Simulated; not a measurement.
# InSe, a composed functional: a self-consistent calculation at fixed positions

Program: an electronic-structure code (development build), plane waves with its own PAW datasets. The cell is a known structure type with other elements put in, then strained and with its atoms displaced. It was generated, and needn't be a real material.

## Input

Lengths are in Å, energies in eV and positions fractional. Keys for the starting density, mixing and convergence are left out.

```yaml
crystal:
  lattice:
    - [-0.006732, 3.033163, 2.99868]
    - [3.00894, 0.000334, 2.991614]
    - [3.008217, 3.025374, 0.001057]
  atoms:
    - { symbol: In, position: [0.983656, 0.012986, 0.983208] }
    - { symbol: Se, position: [0.495087, 0.523345, 0.485969] }
kpoints:
  mp_grid: { grid: [5, 5, 5], shift: [0.0, 0.5, 0.5] }
magnetization:
  spin_polarized: false
scf:
  occupations: { method: fermi_dirac }
  lower_state_search: "off"
hamiltonian:
  pseudopotentials: { kind: paw }
  xc: { exchange: { slater: 0.48, pbe: 0.52 }, correlation: pbe }
basis:
  ecutwfc: 420
```

## Result

- Free energy: -10913.8435 eV per cell, -5456.9218 eV per atom (its zero depends on the PAW datasets)
- Energy extrapolated to zero smearing: -10913.8292 eV per cell
- Valence electrons: 29
- k-points at the start of the run: 63
- Spin: not polarised

Electrons near each atom are the smooth valence density's integral over a sphere (radii in Å: In 1.40, Se 1.40). The spheres may overlap, only waves up to 11 Å⁻¹ are summed, and the values aren't ionic charges.

| Atom | Electrons |
|---|---|
| In 1 | 11.25 |
| Se 2 | 14.87 |

Long-wave Fourier components of the smooth valence density, as its integral over the cell times exp(-iG·r), in electrons:

| h k l | d, Å | Re | Im |
|---|---|---|---|
| 1 0 0 | 3.486 | -3.46 | 0.50 |
| 1 1 1 | 3.476 | -3.48 | 1.39 |
| 0 1 0 | 3.475 | -3.32 | 1.04 |
| 0 0 1 | 3.474 | -3.42 | -0.16 |
| 1 0 1 | 3.029 | 18.2 | 2.85 |
| 0 1 1 | 3.012 | 18.4 | -0.46 |
| 1 1 0 | 2.995 | 18.3 | -1.10 |
| 1 -1 0 | 2.138 | 13.3 | 2.42 |
| 1 1 2 | 2.133 | 13.3 | 1.70 |
| 2 1 1 | 2.132 | 13.3 | 1.21 |
| 0 1 -1 | 2.127 | 13.1 | -2.88 |
| 1 0 -1 | 2.126 | 13.4 | -0.48 |
| 1 2 1 | 2.122 | 13.2 | -1.19 |
| 2 0 1 | 1.827 | -3.01 | 0.22 |

This state isn't known to be the ground state.
